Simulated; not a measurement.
# Sb2W6, PBE with spin-orbit coupling: a self-consistent calculation at fixed positions

Program: an electronic-structure code (development build), plane waves with its own PAW datasets. The cell is a known structure type with other elements put in, at an estimated volume. It was generated, and needn't be a real material.

## Input

Lengths are in Å, energies in eV and positions fractional. Keys for the starting density, mixing and convergence are left out.

```yaml
crystal:
  lattice:
    - [4.99442881, 0.0, 0.0]
    - [-2.4972144, 4.3253059, 0.0]
    - [0.0, 0.0, 8.85660033]
  atoms:
    - { symbol: Sb, position: [0.3333, 0.6667, 0.25] }
    - { symbol: Sb, position: [0.6666, 0.3333, 0.75] }
    - { symbol: W, position: [0.0, 0.0, 0.25], spin: 1, spin_axis: [0.0, 0.0, 1.0] }
    - { symbol: W, position: [0.0, 0.0, 0.75], spin: 1, spin_axis: [0.0, 0.0, 1.0] }
    - { symbol: W, position: [0.3333, 0.6667, 0.583], spin: 1, spin_axis: [0.0, 0.0, 1.0] }
    - { symbol: W, position: [0.6666, 0.3333, 0.083], spin: 1, spin_axis: [0.0, 0.0, 1.0] }
    - { symbol: W, position: [0.3333, 0.6667, 0.917], spin: 1, spin_axis: [0.0, 0.0, 1.0] }
    - { symbol: W, position: [0.6667, 0.3334, 0.417], spin: 1, spin_axis: [0.0, 0.0, 1.0] }
kpoints:
  mp_grid: { grid: [4, 4, 2], shift: [0.0, 0.0, 0.0] }
magnetization:
  noncollinear: true
  spin_orbit: true
scf:
  occupations: { method: cold, width: 0.033 }
hamiltonian:
  pseudopotentials: { kind: paw_fr }
  xc: pbe
basis:
  ecutwfc: 420
```

## Result

- Free energy: -75415.6692 eV per cell, -9426.9587 eV per atom (its zero depends on the PAW datasets)
- Energy extrapolated to zero smearing: -75415.6711 eV per cell
- Valence electrons: 114
- k-points at the start of the run: 32
- Spin: spinor wavefunctions
- Total spin moment of the cell: about (0.0, 0.0, 1.0) μB

Electrons near each atom are the smooth valence density's integral over a sphere (radii in Å: Sb 1.40, W 1.40). The spheres may overlap, only waves up to 11 Å⁻¹ are summed, and the values aren't ionic charges. The spin moments are the program's own, under a smooth weight round each atom that overlaps its neighbours', so an atom can show some of a neighbour's spin and they needn't add up to the total.

| Atom | Electrons | Spin moment (x, y, z), μB |
|---|---|---|
| Sb 1 | 13.16 | 0.00, 0.00, 0.01 |
| Sb 2 | 13.16 | 0.00, 0.00, 0.01 |
| W 3 | 11.99 | 0.00, 0.00, 0.07 |
| W 4 | 11.99 | 0.00, 0.00, 0.07 |
| W 5 | 11.94 | 0.00, 0.00, 0.11 |
| W 6 | 11.94 | 0.00, 0.00, 0.11 |
| W 7 | 11.94 | 0.00, 0.00, 0.11 |
| W 8 | 11.94 | 0.00, 0.00, 0.11 |

Long-wave Fourier components of the smooth valence density, as its integral over the cell times exp(-iG·r), in electrons:

| h k l | d, Å | Re | Im |
|---|---|---|---|
| 0 0 2 | 4.428 | -22.6 | 0.00 |
| 0 1 0 | 4.325 | -11.2 | 0.00 |
| 1 0 0 | 4.325 | -11.2 | -0.01 |
| 1 -1 0 | 4.325 | -11.2 | -0.01 |
| 0 1 1 | 3.887 | 2.34 | 0.00 |
| 0 1 -1 | 3.887 | -2.33 | -0.01 |
| 1 0 1 | 3.887 | -2.34 | -0.01 |
| 1 0 -1 | 3.887 | 2.33 | 0.00 |
| 1 -1 1 | 3.887 | 2.33 | 0.00 |
| 1 -1 -1 | 3.887 | -2.33 | 0.00 |
| 0 1 2 | 3.094 | -13.4 | 0.00 |
| 0 1 -2 | 3.094 | -13.4 | 0.00 |
| 1 0 2 | 3.094 | -13.4 | 0.01 |
| 1 0 -2 | 3.094 | -13.4 | 0.00 |

This state isn't known to be the ground state.
